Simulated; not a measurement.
# NaScSe2, PBE: a self-consistent calculation at fixed positions

Program: an electronic-structure code (development build), plane waves with its own PAW datasets. The cell matches entry 7062019 of the Crystallography Open Database, at 1.015 times its volume per atom.

## Input

Lengths are in Å, energies in eV and positions fractional. Keys for the starting density, mixing and convergence are left out.

```yaml
crystal:
  lattice:
    - [1.969499, 3.411272, 0.0]
    - [-1.969499, 3.411272, 0.0]
    - [0.0, -2.274178, 6.937715]
  atoms:
    - { symbol: Na, position: [0.0, 0.0, 0.0] }
    - { symbol: Sc, position: [0.5, 0.5, 0.5] }
    - { symbol: Se, position: [0.23958, 0.23958, 0.71874] }
    - { symbol: Se, position: [0.76042, 0.76042, 0.28126] }
kpoints:
  mp_grid: { grid: [5, 5, 3], shift: [0.5, 0.5, 0.5] }
magnetization:
  spin_polarized: false
scf:
  occupations: { method: cold, width: 0.0447 }
  lower_state_search: "off"
hamiltonian:
  pseudopotentials: { kind: paw }
  xc: pbe
basis:
  ecutwfc: 420
```

## Result

- Free energy: -14566.7513 eV per cell, -3641.6878 eV per atom (its zero depends on the PAW datasets)
- Energy extrapolated to zero smearing: -14566.7513 eV per cell
- Valence electrons: 52
- k-points at the start of the run: 24
- Spin: not polarised

Electrons near each atom are the smooth valence density's integral over a sphere (radii in Å: Na 1.40, Sc 1.40, Se 1.40). The spheres may overlap, only waves up to 11 Å⁻¹ are summed, and the values aren't ionic charges.

| Atom | Electrons |
|---|---|
| Na 1 | 8.25 |
| Sc 2 | 9.47 |
| Se 3 | 15.11 |
| Se 4 | 15.11 |

Long-wave Fourier components of the smooth valence density, as its integral over the cell times exp(-iG·r), in electrons:

| h k l | d, Å | Re | Im |
|---|---|---|---|
| 0 0 1 | 6.938 | -7.09 | 0.00 |
| 0 0 2 | 3.469 | -8.06 | 0.00 |
| 1 0 0 | 3.366 | 1.65 | 0.00 |
| 1 1 -1 | 3.366 | 1.65 | 0.00 |
| 0 1 0 | 3.366 | 1.65 | 0.00 |
| 1 0 -1 | 3.242 | -9.28 | 0.00 |
| 1 1 0 | 3.242 | -9.27 | 0.00 |
| 0 1 -1 | 3.242 | -9.28 | 0.00 |
| 1 0 1 | 2.853 | 32.9 | 0.00 |
| 0 1 1 | 2.853 | 32.9 | 0.00 |
| 1 1 -2 | 2.853 | 32.9 | 0.00 |
| 1 0 -2 | 2.639 | 7.13 | 0.00 |
| 0 1 -2 | 2.639 | 7.13 | 0.00 |
| 1 1 1 | 2.639 | 7.13 | 0.00 |

This state isn't known to be the ground state.
